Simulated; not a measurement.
# CuRbNa2O2, r2SCANh: a self-consistent calculation at fixed positions

Program: an electronic-structure code (development build), plane waves with its own PAW datasets. The cell is a known structure type with other elements put in, then strained and with its atoms displaced. It was generated, and needn't be a real material.

## Input

Lengths are in Å, energies in eV and positions fractional. Keys for the starting density, mixing and convergence are left out.

```yaml
crystal:
  lattice:
    - [-0.010082, 4.470039, 0.013362]
    - [4.538271, -0.010082, 0.00779]
    - [2.25429, 2.213162, -5.606322]
  atoms:
    - { symbol: Cu, position: [0.991718, 0.989103, 0.007316], spin: 1.0 }
    - { symbol: Rb, position: [0.573576, 0.584462, 0.835346], spin: 0.0 }
    - { symbol: Na, position: [0.278295, 0.757197, 0.464017], spin: 0.0 }
    - { symbol: Na, position: [0.778784, 0.272347, 0.468718], spin: 0.0 }
    - { symbol: O, position: [0.836616, 0.831399, 0.323093], spin: 0.0 }
    - { symbol: O, position: [0.159035, 0.175477, 0.682305], spin: 0.0 }
kpoints:
  mp_grid: { grid: [3, 3, 2], shift: [0, 0, 0] }
magnetization:
  spin_polarized: true
scf:
  occupations: { method: fermi_dirac }
hamiltonian:
  pseudopotentials: { kind: paw }
  xc: r2scanh
basis:
  ecutwfc: 500
```

## Result

The hybrid ran on the mesh above. Its free energy and density were then corrected to a 4×4×3 mesh, by adding the change that an r2SCAN run showed between the two meshes.

- Free energy: -14023.9241 eV per cell, -2337.3207 eV per atom (its zero depends on the PAW datasets)
- Valence electrons: 58
- k-points at the start of the run: 10
- Spin: collinear, with every site's spin moment under 0.01 μB

Electrons near each atom are the smooth valence density's integral over a sphere (radii in Å: Cu 1.40, Rb 1.40, Na 1.40, O 0.95). The spheres may overlap, only waves up to 11 Å⁻¹ are summed, and the values aren't ionic charges.

| Atom | Electrons |
|---|---|
| Cu 1 | 19.25 |
| Rb 2 | 7.47 |
| Na 3 | 8.34 |
| Na 4 | 8.31 |
| O 5 | 5.67 |
| O 6 | 5.61 |

Long-wave Fourier components of the smooth valence density, as the integral over the cell of the density times exp(-iG·r), in electrons:

| h k l | d, Å | Re | Im |
|---|---|---|---|
| 0 0 1 | 5.617 | 0.31 | 1.87 |
| 0 1 0 | 4.213 | 15.8 | 4.03 |
| 0 1 1 | 4.203 | 18.8 | -2.58 |
| 1 0 0 | 4.162 | 17.0 | 3.51 |
| 1 0 1 | 4.145 | 17.1 | -3.04 |
| 1 -1 0 | 3.192 | 15.3 | 1.57 |
| 1 1 1 | 3.178 | 15.2 | 1.89 |
| 0 1 -1 | 2.893 | 5.63 | 5.55 |
| 0 1 2 | 2.883 | 4.42 | -4.13 |
| 1 0 -1 | 2.879 | 5.19 | 5.01 |
| 1 0 2 | 2.862 | 5.93 | -4.22 |
| 0 0 2 | 2.808 | 18.7 | 7.61 |
| 1 -1 -1 | 2.777 | 25.3 | -6.64 |
| 1 1 0 | 2.774 | 24.0 | -4.90 |

This state isn't known to be the ground state.
